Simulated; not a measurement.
# Yb2Ni2Al4, a composed functional: a self-consistent calculation at fixed positions

Program: an electronic-structure code (development build), plane waves with its own PAW datasets. The cell is strained, with displaced atoms. It was generated, and needn't be a real material.

## Input

Lengths are in Å, energies in eV and positions fractional. Keys for the starting density, mixing and convergence are left out.

```yaml
crystal:
  lattice:
    - [3.935848, -0.031929, 0.009941]
    - [2.006999, -4.902733, 0.030876]
    - [-0.01679, 0.035753, -6.669426]
  atoms:
    - { symbol: Yb, position: [0.444648, 0.117694, 0.745946] }
    - { symbol: Yb, position: [0.542875, 0.873217, 0.256378] }
    - { symbol: Ni, position: [0.725075, 0.571859, 0.744319] }
    - { symbol: Ni, position: [0.336919, 0.427791, 0.243641] }
    - { symbol: Al, position: [0.126958, 0.690281, 0.951668] }
    - { symbol: Al, position: [0.849788, 0.272489, 0.471906] }
    - { symbol: Al, position: [0.877818, 0.271813, 0.038244] }
    - { symbol: Al, position: [0.15265, 0.668902, 0.560504] }
kpoints:
  mp_grid: { grid: [5, 4, 3], shift: [0.5, 0.0, 0.0] }
magnetization:
  spin_polarized: false
scf:
  occupations: { method: cold, width: 0.0132 }
  lower_state_search: standard
hamiltonian:
  pseudopotentials: { kind: paw }
  xc: { exchange: r2scan, correlation: pbesol }
basis:
  ecutwfc: 500
```

## Result

- Free energy: -41507.0783 eV per cell, -5188.3848 eV per atom (its zero depends on the PAW datasets)
- Energy extrapolated to zero smearing: -41507.0784 eV per cell
- Valence electrons: 96
- k-points at the start of the run: 31
- Spin: not polarised

Electrons near each atom are the smooth valence density's integral over a sphere (radii in Å: Yb 1.40, Ni 1.38, Al 1.40). The spheres may overlap, only waves up to 11 Å⁻¹ are summed, and the values aren't ionic charges.

| Atom | Electrons |
|---|---|
| Yb 1 | 22.26 |
| Yb 2 | 22.17 |
| Ni 3 | 18.18 |
| Ni 4 | 18.00 |
| Al 5 | 2.41 |
| Al 6 | 2.38 |
| Al 7 | 2.33 |
| Al 8 | 2.47 |

Long-wave Fourier components of the smooth valence density, as its integral over the cell times exp(-iG·r), in electrons:

| h k l | d, Å | Re | Im |
|---|---|---|---|
| 0 0 1 | 6.669 | -1.34 | 0.61 |
| 0 1 0 | 4.886 | -1.70 | 0.51 |
| 0 1 -1 | 3.962 | -12.5 | -1.05 |
| 0 1 1 | 3.922 | 10.8 | -0.16 |
| 1 1 0 | 3.671 | -33.4 | -1.29 |
| 1 0 0 | 3.630 | -42.0 | 0.59 |
| 0 0 2 | 3.334 | -60.8 | -1.89 |
| 1 1 -1 | 3.228 | -10.8 | 7.69 |
| 1 1 1 | 3.204 | 12.9 | -5.30 |
| 1 0 -1 | 3.189 | 16.1 | -6.72 |
| 1 0 1 | 3.188 | -14.0 | 4.61 |
| 0 1 -2 | 2.768 | 2.34 | -2.89 |
| 0 1 2 | 2.741 | -0.62 | 1.42 |
| 1 2 0 | 2.529 | 2.37 | -3.69 |

This state isn't known to be the ground state.
